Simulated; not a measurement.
# N2Zr2, PBEsol: a self-consistent calculation at fixed positions

Program: an electronic-structure code (development build), plane waves with its own PAW datasets. The cell is strained, with displaced atoms. It was generated, and needn't be a real material.

## Input

Lengths are in Å, energies in eV and positions fractional. Keys for the starting density, mixing and convergence are left out.

```yaml
crystal:
  lattice:
    - [-2.241168, 0.06186, 2.285528]
    - [2.279676, -0.02759, 2.324036]
    - [-0.08945, 4.560359, 0.03427]
  atoms:
    - { symbol: "N", position: [0.978773, 0.009221, 0.003969] }
    - { symbol: "N", position: [0.547932, 0.453513, 0.539759] }
    - { symbol: Zr, position: [0.964977, 0.970202, 0.489478] }
    - { symbol: Zr, position: [0.450319, 0.523189, 0.993295] }
kpoints:
  mp_grid: { grid: [6, 6, 4], shift: [0.5, 0.5, 0.5] }
magnetization:
  spin_polarized: false
scf:
  occupations: { method: gaussian, width: 0.1628 }
  lower_state_search: "off"
hamiltonian:
  pseudopotentials: { kind: paw }
  xc: pbesol
basis:
  ecutwfc: 420
```

## Result

- Free energy: -9020.9748 eV per cell, -2255.2437 eV per atom (its zero depends on the PAW datasets)
- Energy extrapolated to zero smearing: -9020.9615 eV per cell
- Valence electrons: 34
- k-points at the start of the run: 72
- Spin: not polarised

Electrons near each atom are the smooth valence density's integral over a sphere (radii in Å: N 1.02, Zr 1.40). The spheres may overlap, only waves up to 11 Å⁻¹ are summed, and the values aren't ionic charges.

| Atom | Electrons |
|---|---|
| N 1 | 4.98 |
| N 2 | 5.03 |
| Zr 3 | 10.52 |
| Zr 4 | 10.48 |

Long-wave Fourier components of the smooth valence density, as its integral over the cell times exp(-iG·r), in electrons:

| h k l | d, Å | Re | Im |
|---|---|---|---|
| 0 0 1 | 4.557 | 0.14 | 0.75 |
| 0 1 0 | 3.255 | 0.11 | 0.90 |
| 1 0 0 | 3.199 | 0.29 | 1.01 |
| 0 1 -1 | 2.671 | -4.41 | 1.87 |
| 1 0 1 | 2.667 | -4.05 | -4.57 |
| 0 1 1 | 2.627 | -3.76 | -0.88 |
| 1 0 -1 | 2.572 | -3.59 | -1.75 |
| 1 1 0 | 2.304 | 13.1 | 2.48 |
| 0 0 2 | 2.279 | 12.8 | -0.49 |
| 1 -1 0 | 2.259 | 12.1 | 0.94 |
| 1 1 1 | 2.069 | 0.35 | -0.14 |
| 1 -1 1 | 2.057 | 0.32 | 3.29 |
| 1 1 -1 | 2.044 | 0.22 | -1.00 |
| 1 -1 -1 | 1.993 | -0.18 | 2.47 |

This state isn't known to be the ground state.
